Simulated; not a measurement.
# GdTl2, r2SCAN +U: a self-consistent calculation at fixed positions

Program: an electronic-structure code (development build), plane waves with its own PAW datasets. The cell is a known structure type with other elements put in, then strained and with its atoms displaced. It was generated, and needn't be a real material.

## Input

Lengths are in Å, energies in eV and positions fractional. Keys for the starting density, mixing and convergence are left out.

```yaml
crystal:
  lattice:
    - [0.088387, 4.26945, -0.045344]
    - [4.009421, 0.088387, -0.022315]
    - [2.075954, 2.233883, -5.070482]
  atoms:
    - { symbol: Gd, position: [0.001477, 0.000995, 0.000976] }
    - { symbol: Tl, position: [0.363008, 0.312322, 0.324115] }
    - { symbol: Tl, position: [0.600093, 0.64687, 0.714107] }
kpoints:
  mp_grid: { grid: [5, 5, 4], shift: [0.5, 0.0, 0.0] }
magnetization:
  spin_polarized: false
scf:
  occupations: { method: fermi_dirac }
hamiltonian:
  pseudopotentials: { kind: paw }
  xc: r2scan
  hubbard: { projectors: atomic, sites: [{ species: Gd, l: f, u_eff: 3.49 }] }
basis:
  ecutwfc: 500
```

## Result

- Free energy: -32255.6513 eV per cell, -10751.8838 eV per atom (its zero depends on the PAW datasets)
- Energy extrapolated to zero smearing: -32255.6149 eV per cell
- Valence electrons: 44
- k-points at the start of the run: 51
- Spin: not polarised

Electrons near each atom are the smooth valence density's integral over a sphere (radii in Å: Gd 1.40, Tl 1.40). The spheres may overlap, only waves up to 11 Å⁻¹ are summed, and the values aren't ionic charges.

| Atom | Electrons |
|---|---|
| Gd 1 | 15.92 |
| Tl 2 | 11.35 |
| Tl 3 | 11.37 |

Eigenvalues of the Hubbard occupation matrices (for one spin):

- Gd 1 4f: 0.00 0.00 0.00 0.98 0.98 0.98 0.99

Long-wave Fourier components of the smooth valence density, as its integral over the cell times exp(-iG·r), in electrons:

| h k l | d, Å | Re | Im |
|---|---|---|---|
| 0 0 1 | 5.036 | 7.51 | 0.76 |
| 1 0 1 | 3.958 | 5.94 | -0.17 |
| 1 0 0 | 3.898 | -0.08 | -1.62 |
| 0 1 1 | 3.736 | 1.38 | -0.24 |
| 0 1 0 | 3.710 | 4.02 | -1.16 |
| 1 1 1 | 2.985 | 24.1 | 1.46 |
| 1 -1 0 | 2.860 | 22.6 | -0.18 |
| 1 0 2 | 2.666 | 21.5 | -1.69 |
| 1 0 -1 | 2.611 | 19.4 | 2.38 |
| 1 1 2 | 2.593 | 4.15 | -0.28 |
| 0 1 2 | 2.586 | 20.0 | -1.38 |
| 0 1 -1 | 2.560 | 20.0 | 2.75 |
| 1 1 0 | 2.542 | 6.76 | -0.73 |
| 0 0 2 | 2.518 | 0.83 | 1.92 |

This state isn't known to be the ground state.
